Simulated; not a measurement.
# Tl2Sc6B2BaTiO3, PBE: a self-consistent calculation at fixed positions

Program: an electronic-structure code (development build), plane waves with its own PAW datasets. The cell is a stack of two films. It was generated, and needn't be a real material.

## Input

Lengths are in Å, energies in eV and positions fractional. Keys for the starting density, mixing and convergence are left out.

```yaml
crystal:
  lattice:
    - [4.497984, 0.00116, 0.124713]
    - [0.00116, 4.284948, -0.101563]
    - [0.423719, -0.345064, 14.423149]
  atoms:
    - { symbol: Tl, position: [0.418115, 0.935157, 0.263043] }
    - { symbol: Tl, position: [0.422272, 0.93362, 0.616255] }
    - { symbol: Sc, position: [0.425644, 0.43878, 0.085534] }
    - { symbol: Sc, position: [0.421047, 0.433105, 0.439069] }
    - { symbol: Sc, position: [0.91824, 0.939542, 0.089487] }
    - { symbol: Sc, position: [0.929451, 0.93866, 0.436942] }
    - { symbol: Sc, position: [0.925923, 0.442927, 0.264632] }
    - { symbol: Sc, position: [0.922245, 0.435113, 0.615171] }
    - { symbol: B, position: [0.925679, 0.43331, 0.087003] }
    - { symbol: B, position: [0.920556, 0.441326, 0.437783] }
    - { symbol: Ba, position: [0.224638, 0.23979, 0.792747] }
    - { symbol: Ti, position: [0.725986, 0.732443, 0.916466] }
    - { symbol: O, position: [0.721769, 0.73845, 0.795156] }
    - { symbol: O, position: [0.222782, 0.735757, 0.915362] }
    - { symbol: O, position: [0.727589, 0.2344, 0.917616] }
kpoints:
  mp_grid: { grid: [4, 4, 2], shift: [0.5, 0.5, 0.0] }
magnetization:
  spin_polarized: false
scf:
  occupations: { method: fermi_dirac }
  lower_state_search: "off"
hamiltonian:
  pseudopotentials: { kind: paw }
  xc: pbe
basis:
  ecutwfc: 420
```

## Result

- Free energy: -46170.3197 eV per cell, -3078.0213 eV per atom (its zero depends on the PAW datasets)
- Energy extrapolated to zero smearing: -46170.1372 eV per cell
- Valence electrons: 138
- k-points at the start of the run: 16
- Spin: not polarised

Electrons near each atom are the smooth valence density's integral over a sphere (radii in Å: Tl 1.40, Sc 1.40, B 1.15, Ba 1.40, Ti 1.40, O 0.95). The spheres may overlap, only waves up to 11 Å⁻¹ are summed, and the values aren't ionic charges.

| Atom | Electrons |
|---|---|
| Tl 1 | 11.43 |
| Tl 2 | 11.47 |
| Sc 3 | 9.69 |
| Sc 4 | 9.70 |
| Sc 5 | 9.87 |
| Sc 6 | 9.84 |
| Sc 7 | 9.49 |
| Sc 8 | 9.44 |
| B 9 | 2.95 |
| B 10 | 3.04 |
| Ba 11 | 7.43 |
| Ti 12 | 11.44 |
| O 13 | 5.64 |
| O 14 | 5.54 |
| O 15 | 5.57 |

Long-wave Fourier components of the smooth valence density, as its integral over the cell times exp(-iG·r), in electrons:

| h k l | d, Å | Re | Im |
|---|---|---|---|
| 0 0 1 | 14.394 | 3.38 | -3.02 |
| 0 0 2 | 7.197 | 6.80 | 4.87 |
| 0 0 3 | 4.798 | -2.65 | 8.22 |
| 1 0 0 | 4.492 | 0.71 | 8.96 |
| 1 0 1 | 4.360 | -4.06 | 6.16 |
| 0 1 0 | 4.281 | -2.75 | 8.09 |
| 1 0 -1 | 4.220 | 2.73 | 11.2 |
| 0 1 -1 | 4.158 | 2.96 | 6.39 |
| 0 1 1 | 4.051 | -6.24 | 8.14 |
| 1 0 2 | 3.913 | -4.93 | 6.14 |
| 0 1 -2 | 3.759 | 3.14 | 3.35 |
| 1 0 -2 | 3.717 | 9.23 | 5.92 |
| 0 1 2 | 3.605 | -10.8 | 0.27 |
| 0 0 4 | 3.598 | -15.2 | 1.38 |

This state isn't known to be the ground state.
